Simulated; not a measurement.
# NiC2N2S2, r2SCAN: a self-consistent calculation at fixed positions

Program: an electronic-structure code (development build), plane waves with its own PAW datasets. The cell is a known structure type with other elements put in, then strained and with its atoms displaced. It was generated, and needn't be a real material.

## Input

Lengths are in Å, energies in eV and positions fractional. Keys for the starting density, mixing and convergence are left out.

```yaml
crystal:
  lattice:
    - [0.040174, 3.737908, -0.075854]
    - [5.286613, -1.811893, 0.0228]
    - [1.614804, 0.13793, -5.883933]
  atoms:
    - { symbol: Ni, position: [0.990743, 0.988796, 0.003494] }
    - { symbol: C, position: [0.757245, 0.519079, 0.77978] }
    - { symbol: C, position: [0.242427, 0.486493, 0.227685] }
    - { symbol: "N", position: [0.85986, 0.719019, 0.818167] }
    - { symbol: "N", position: [0.140621, 0.278769, 0.178264] }
    - { symbol: S, position: [0.612182, 0.223914, 0.732528] }
    - { symbol: S, position: [0.392751, 0.78198, 0.265033] }
kpoints:
  mp_grid: { grid: [5, 4, 3], shift: [0.5, 0.0, 0.0] }
magnetization:
  spin_polarized: true
scf:
  occupations: { method: fermi_dirac }
hamiltonian:
  pseudopotentials: { kind: paw }
  xc: r2scan
basis:
  ecutwfc: 500
```

## Result

- Free energy: -8928.7603 eV per cell, -1275.5372 eV per atom (its zero depends on the PAW datasets)
- Energy extrapolated to zero smearing: -8928.7602 eV per cell
- Valence electrons: 48
- k-points at the start of the run: 31
- Spin: collinear
- Total spin moment of the cell: about 2.0 μB

Electrons near each atom are the smooth valence density's integral over a sphere (radii in Å: Ni 1.38, C 1.06, N 1.02, S 1.32). The spheres may overlap, only waves up to 11 Å⁻¹ are summed, and the values aren't ionic charges. The spin moments are the program's own, from other spheres that don't overlap.

| Atom | Electrons | Spin moment, μB |
|---|---|---|
| Ni 1 | 17.29 | 1.51 |
| C 2 | 4.89 | -0.01 |
| C 3 | 4.65 | -0.01 |
| N 4 | 5.40 | 0.04 |
| N 5 | 5.21 | 0.06 |
| S 6 | 5.62 | 0.06 |
| S 7 | 5.68 | 0.05 |

Long-wave Fourier components of the smooth valence density, as the integral over the cell of the density times exp(-iG·r), in electrons:

| h k l | d, Å | Re | Im |
|---|---|---|---|
| 0 0 1 | 5.876 | 20.4 | -0.34 |
| 0 1 0 | 5.113 | 9.60 | 1.17 |
| 0 1 1 | 4.497 | 13.6 | 0.60 |
| 1 0 0 | 3.519 | 14.4 | 0.92 |
| 1 -1 0 | 3.497 | 14.6 | -0.24 |
| 0 1 -1 | 3.430 | 13.6 | 1.47 |
| 1 0 1 | 3.209 | 3.03 | 0.62 |
| 1 -1 -1 | 3.078 | 3.27 | 0.01 |
| 0 0 2 | 2.938 | 0.33 | -0.55 |
| 1 -1 1 | 2.937 | 27.5 | -0.41 |
| 0 1 2 | 2.904 | 11.2 | -0.02 |
| 1 0 -1 | 2.860 | 26.8 | 0.99 |
| 0 2 1 | 2.613 | 15.4 | 1.33 |
| 0 2 0 | 2.557 | 6.64 | 1.66 |

This state isn't known to be the ground state.
